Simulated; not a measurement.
# CuCr2S4, PBEsol with spin-orbit coupling: a self-consistent calculation at fixed positions

Program: an electronic-structure code (development build), plane waves with its own PAW datasets. The cell is a known structure type with other elements put in, at an estimated volume. It was generated, and needn't be a real material.

## Input

Lengths are in Å, energies in eV and positions fractional. Keys for the starting density, mixing and convergence are left out.

```yaml
crystal:
  lattice:
    - [0.0, 3.402861, 0.0]
    - [5.910233, 0.0, 0.0]
    - [-2.853558, 1.701431, -5.541152]
  atoms:
    - { symbol: Cu, position: [0.5, 0.5, 0.0], spin: 1, spin_axis: [0.0, 1.0, 0.0] }
    - { symbol: Cr, position: [0.242, 0.7673, 0.516], spin: 3, spin_axis: [0.0, 1.0, 0.0] }
    - { symbol: Cr, position: [0.758, 0.2327, 0.484], spin: 3, spin_axis: [0.0, 1.0, 0.0] }
    - { symbol: S, position: [0.87, 0.478, 0.26] }
    - { symbol: S, position: [0.13, 0.522, 0.74] }
    - { symbol: S, position: [0.381, 0.942, 0.238] }
    - { symbol: S, position: [0.619, 0.058, 0.762] }
kpoints:
  mp_grid: { grid: [6, 4, 3], shift: [0.5, 0.5, 0.0] }
magnetization:
  noncollinear: true
  spin_orbit: true
scf:
  occupations: { method: fermi_dirac }
hamiltonian:
  pseudopotentials: { kind: paw_fr }
  xc: pbesol
basis:
  ecutwfc: 420
```

## Result

- Free energy: -16831.1473 eV per cell, -2404.4496 eV per atom (its zero depends on the PAW datasets)
- Energy extrapolated to zero smearing: -16831.0943 eV per cell
- Valence electrons: 71
- k-points at the start of the run: 36
- Spin: spinor wavefunctions
- Total spin moment of the cell: about (0.0, 5.1, 0.0) μB

Electrons near each atom are the smooth valence density's integral over a sphere (radii in Å: Cu 1.40, Cr 1.40, S 1.32). The spheres may overlap, only waves up to 11 Å⁻¹ are summed, and the values aren't ionic charges. The spin moments are the program's own, under a smooth weight round each atom that overlaps its neighbours', so an atom can show some of a neighbour's spin and they needn't add up to the total.

| Atom | Electrons | Spin moment (x, y, z), μB |
|---|---|---|
| Cu 1 | 18.87 | 0.00, -0.10, 0.00 |
| Cr 2 | 13.48 | 0.00, 2.42, 0.00 |
| Cr 3 | 13.48 | 0.00, 2.42, 0.00 |
| S 4 | 5.45 | 0.00, -0.02, 0.00 |
| S 5 | 5.45 | 0.00, -0.02, 0.00 |
| S 6 | 5.40 | 0.00, -0.03, 0.00 |
| S 7 | 5.40 | 0.00, -0.03, 0.00 |

Long-wave Fourier components of the smooth valence density, as the integral over the cell of the density times exp(-iG·r), in electrons:

| h k l | d, Å | Re | Im |
|---|---|---|---|
| 0 0 1 | 5.541 | -6.75 | 0.00 |
| 0 1 0 | 5.254 | -15.0 | 0.00 |
| 0 1 -1 | 5.175 | -18.1 | 0.00 |
| 1 0 0 | 3.253 | -14.3 | 0.00 |
| 1 0 1 | 3.253 | -14.3 | 0.00 |
| 0 1 1 | 3.159 | -16.8 | 0.00 |
| 0 1 -2 | 3.107 | -16.5 | 0.00 |
| 0 2 -1 | 2.955 | 28.0 | 0.00 |
| 1 1 0 | 2.949 | 27.7 | 0.00 |
| 1 -1 1 | 2.949 | 27.7 | 0.00 |
| 0 0 2 | 2.771 | 22.5 | 0.00 |
| 0 2 0 | 2.627 | 3.86 | 0.00 |
| 1 1 1 | 2.613 | -9.80 | 0.00 |
| 1 -1 0 | 2.613 | -9.80 | 0.00 |

This state isn't known to be the ground state.
